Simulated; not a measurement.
# Al2Si4Er4, r2SCAN: a self-consistent calculation at fixed positions

Program: an electronic-structure code (development build), plane waves with its own PAW datasets. The cell is a known structure type with other elements put in, at an estimated volume. It was generated, and needn't be a real material.

## Input

Lengths are in Å, energies in eV and positions fractional. Keys for the starting density, mixing and convergence are left out.

```yaml
crystal:
  lattice:
    - [0.0, 5.52529, 0.0]
    - [4.921889, -2.762645, 0.0]
    - [1.920023, 0.0, -7.303634]
  atoms:
    - { symbol: Al, position: [0.1636, 0.0, 0.25] }
    - { symbol: Al, position: [0.8364, 0.0, 0.75] }
    - { symbol: Si, position: [0.268, 0.277, 0.5016] }
    - { symbol: Si, position: [0.991, 0.723, 0.9984] }
    - { symbol: Si, position: [0.732, 0.723, 0.4984] }
    - { symbol: Si, position: [0.009, 0.277, 0.0016] }
    - { symbol: Er, position: [0.48513, 0.71052, 0.14741] }
    - { symbol: Er, position: [0.77461, 0.28948, 0.35259] }
    - { symbol: Er, position: [0.51487, 0.28948, 0.85259] }
    - { symbol: Er, position: [0.22539, 0.71052, 0.64741] }
kpoints:
  mp_grid: { grid: [4, 4, 3], shift: [0.0, 0.5, 0.0] }
magnetization:
  spin_polarized: false
scf:
  occupations: { method: fermi_dirac }
  lower_state_search: standard
hamiltonian:
  pseudopotentials: { kind: paw }
  xc: r2scan
basis:
  ecutwfc: 500
```

## Result

- Free energy: -52030.2482 eV per cell, -5203.0248 eV per atom (its zero depends on the PAW datasets)
- Energy extrapolated to zero smearing: -52029.5114 eV per cell
- Valence electrons: 110
- k-points at the start of the run: 16
- Spin: not polarised

Electrons near each atom are the smooth valence density's integral over a sphere (radii in Å: Al 1.40, Si 1.40, Er 1.40). The spheres may overlap, only waves up to 11 Å⁻¹ are summed, and the values aren't ionic charges.

| Atom | Electrons |
|---|---|
| Al 1 | 2.17 |
| Al 2 | 2.17 |
| Si 3 | 3.45 |
| Si 4 | 3.45 |
| Si 5 | 3.45 |
| Si 6 | 3.45 |
| Er 7 | 20.04 |
| Er 8 | 20.04 |
| Er 9 | 20.04 |
| Er 10 | 20.04 |

Long-wave Fourier components of the smooth valence density, as its integral over the cell times exp(-iG·r), in electrons:

| h k l | d, Å | Re | Im |
|---|---|---|---|
| 1 0 0 | 4.779 | -24.6 | 0.00 |
| 1 -1 0 | 4.779 | -24.6 | 0.00 |
| 0 1 0 | 4.760 | -16.3 | 0.00 |
| 1 0 1 | 4.255 | 3.47 | 0.00 |
| 1 -1 -1 | 4.255 | -3.47 | 0.00 |
| 1 0 -1 | 3.784 | -40.7 | 0.00 |
| 1 -1 1 | 3.784 | 40.7 | 0.00 |
| 0 0 2 | 3.652 | -13.1 | 0.00 |
| 0 1 2 | 3.336 | 59.2 | 0.00 |
| 1 0 2 | 3.099 | -22.3 | 0.00 |
| 1 -1 -2 | 3.099 | -22.3 | 0.00 |
| 1 1 1 | 2.786 | -38.4 | 0.00 |
| 1 -2 -1 | 2.786 | 38.4 | 0.00 |
| 2 -1 0 | 2.763 | -3.82 | 0.00 |

This state isn't known to be the ground state.
